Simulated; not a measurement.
# Co2Cl4, PBE +U: a self-consistent calculation at fixed positions

Program: an electronic-structure code (development build), plane waves with its own PAW datasets. The cell is a known structure type with other elements put in, at an estimated volume. It was generated, and needn't be a real material.

## Input

Lengths are in Å, energies in eV and positions fractional. Keys for the starting density, mixing and convergence are left out.

```yaml
crystal:
  lattice:
    - [5.67160588, 0.0, 0.0]
    - [0.0, 5.67160588, 0.0]
    - [0.0, 0.0, 3.72823963]
  atoms:
    - { symbol: Co, position: [0.0, 0.0, 0.0], spin: 3.0 }
    - { symbol: Co, position: [0.5, 0.5, 0.5], spin: -3.0 }
    - { symbol: Cl, position: [0.304, 0.304, 0.0] }
    - { symbol: Cl, position: [0.696, 0.696, 0.0] }
    - { symbol: Cl, position: [0.804, 0.196, 0.5] }
    - { symbol: Cl, position: [0.196, 0.804, 0.5] }
kpoints:
  mp_grid: { grid: [3, 3, 5], shift: [0.5, 0.5, 0.0] }
magnetization:
  spin_polarized: true
scf:
  occupations: { method: fermi_dirac, width: 0.0221 }
hamiltonian:
  pseudopotentials: { kind: paw }
  xc: pbe
  hubbard:
    sites: [{ species: Co, l: d, u_eff: 1.94 }]
    projectors: all-electron-ortho-atomic
basis:
  ecutwfc: 420
```

## Result

- Free energy: -14572.5695 eV per cell, -2428.7616 eV per atom (its zero depends on the PAW datasets)
- Energy extrapolated to zero smearing: -14572.5695 eV per cell
- Valence electrons: 62
- k-points at the start of the run: 12
- Spin: collinear
- Total spin moment of the cell: about 0.0 μB

Electrons near each atom are the smooth valence density's integral over a sphere (radii in Å: Co 1.39, Cl 1.28). The spheres may overlap, only waves up to 11 Å⁻¹ are summed, and the values aren't ionic charges. The spin moments are the program's own, from other spheres that don't overlap.

| Atom | Electrons | Spin moment, μB |
|---|---|---|
| Co 1 | 16.10 | 2.53 |
| Co 2 | 16.10 | -2.53 |
| Cl 3 | 6.27 | -0.03 |
| Cl 4 | 6.27 | -0.03 |
| Cl 5 | 6.27 | 0.03 |
| Cl 6 | 6.27 | 0.03 |

Long-wave Fourier components of the smooth valence density, as its integral over the cell times exp(-iG·r), in electrons:

| h k l | d, Å | Re | Im |
|---|---|---|---|
| 1 1 0 | 4.010 | 29.9 | 0.00 |
| 1 -1 0 | 4.010 | 29.9 | 0.00 |
| 0 1 1 | 3.115 | 20.3 | 0.00 |
| 0 1 -1 | 3.115 | 20.3 | 0.00 |
| 1 0 1 | 3.115 | 20.3 | 0.00 |
| 1 0 -1 | 3.115 | 20.3 | 0.00 |
| 0 2 0 | 2.836 | 14.3 | 0.00 |
| 2 0 0 | 2.836 | 14.3 | 0.00 |
| 1 1 1 | 2.731 | -10.7 | 0.00 |
| 1 1 -1 | 2.731 | -10.7 | 0.00 |
| 1 -1 1 | 2.731 | 10.7 | 0.00 |
| 1 -1 -1 | 2.731 | 10.7 | 0.00 |
| 1 2 0 | 2.536 | 6.28 | 0.00 |
| 1 -2 0 | 2.536 | -6.28 | 0.00 |

This state isn't known to be the ground state.
